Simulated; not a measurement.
# Be5Au, a composed functional: a self-consistent calculation at fixed positions

Program: an electronic-structure code (development build), plane waves with its own PAW datasets. The cell is strained, with displaced atoms. It was generated, and needn't be a real material.

## Input

Lengths are in Å, energies in eV and positions fractional. Keys for the starting density, mixing and convergence are left out.

```yaml
crystal:
  lattice:
    - [-0.080572, 3.213049, 3.045075]
    - [2.942954, 0.120163, 2.84434]
    - [3.018017, 3.087377, 0.045099]
  atoms:
    - { symbol: Be, position: [0.649076, 0.592858, 0.60392] }
    - { symbol: Be, position: [0.235027, 0.592029, 0.596464] }
    - { symbol: Be, position: [0.612875, 0.630846, 0.103725] }
    - { symbol: Be, position: [0.597438, 0.144347, 0.601795] }
    - { symbol: Au, position: [0.965605, 0.021945, 0.006081] }
    - { symbol: Be, position: [0.297419, 0.245958, 0.234168] }
kpoints:
  mp_grid: { grid: [5, 5, 5], shift: [0.0, 0.0, 0.5] }
magnetization:
  spin_polarized: false
scf:
  occupations: { method: cold, width: 0.0109 }
  lower_state_search: "off"
hamiltonian:
  pseudopotentials: { kind: paw }
  xc:
    exchange: { pbe: { weight: 1.0, kappa: 0.524, mu: 0.1476 } }
    correlation: pbe
basis:
  ecutwfc: 420
```

## Result

- Free energy: -13475.4713 eV per cell, -2245.9119 eV per atom (its zero depends on the PAW datasets)
- Energy extrapolated to zero smearing: -13475.4713 eV per cell
- Valence electrons: 29
- k-points at the start of the run: 63
- Spin: not polarised

Electrons near each atom are the smooth valence density's integral over a sphere (radii in Å: Be 1.31, Au 1.40). The spheres may overlap, only waves up to 11 Å⁻¹ are summed, and the values aren't ionic charges.

| Atom | Electrons |
|---|---|
| Be 1 | 2.70 |
| Be 2 | 2.62 |
| Be 3 | 2.65 |
| Be 4 | 2.73 |
| Au 5 | 18.20 |
| Be 6 | 2.06 |

Long-wave Fourier components of the smooth valence density, as its integral over the cell times exp(-iG·r), in electrons:

| h k l | d, Å | Re | Im |
|---|---|---|---|
| 1 0 0 | 3.632 | 10.8 | 3.05 |
| 1 1 1 | 3.501 | 12.0 | 0.16 |
| 0 0 1 | 3.435 | 11.6 | -0.28 |
| 0 1 0 | 3.318 | 11.1 | -1.67 |
| 1 0 1 | 3.082 | 11.6 | 2.16 |
| 0 1 1 | 3.018 | 11.4 | -2.04 |
| 1 1 0 | 2.912 | 11.2 | 0.99 |
| 2 1 1 | 2.209 | 8.21 | 2.31 |
| 1 1 2 | 2.158 | 8.04 | -0.05 |
| 1 -1 0 | 2.155 | 7.71 | 2.74 |
| 1 0 -1 | 2.152 | 7.90 | 2.06 |
| 1 2 1 | 2.043 | 7.30 | -0.72 |
| 0 1 -1 | 2.035 | 7.25 | -0.66 |
| 2 0 1 | 1.899 | 5.80 | 2.40 |

This state isn't known to be the ground state.
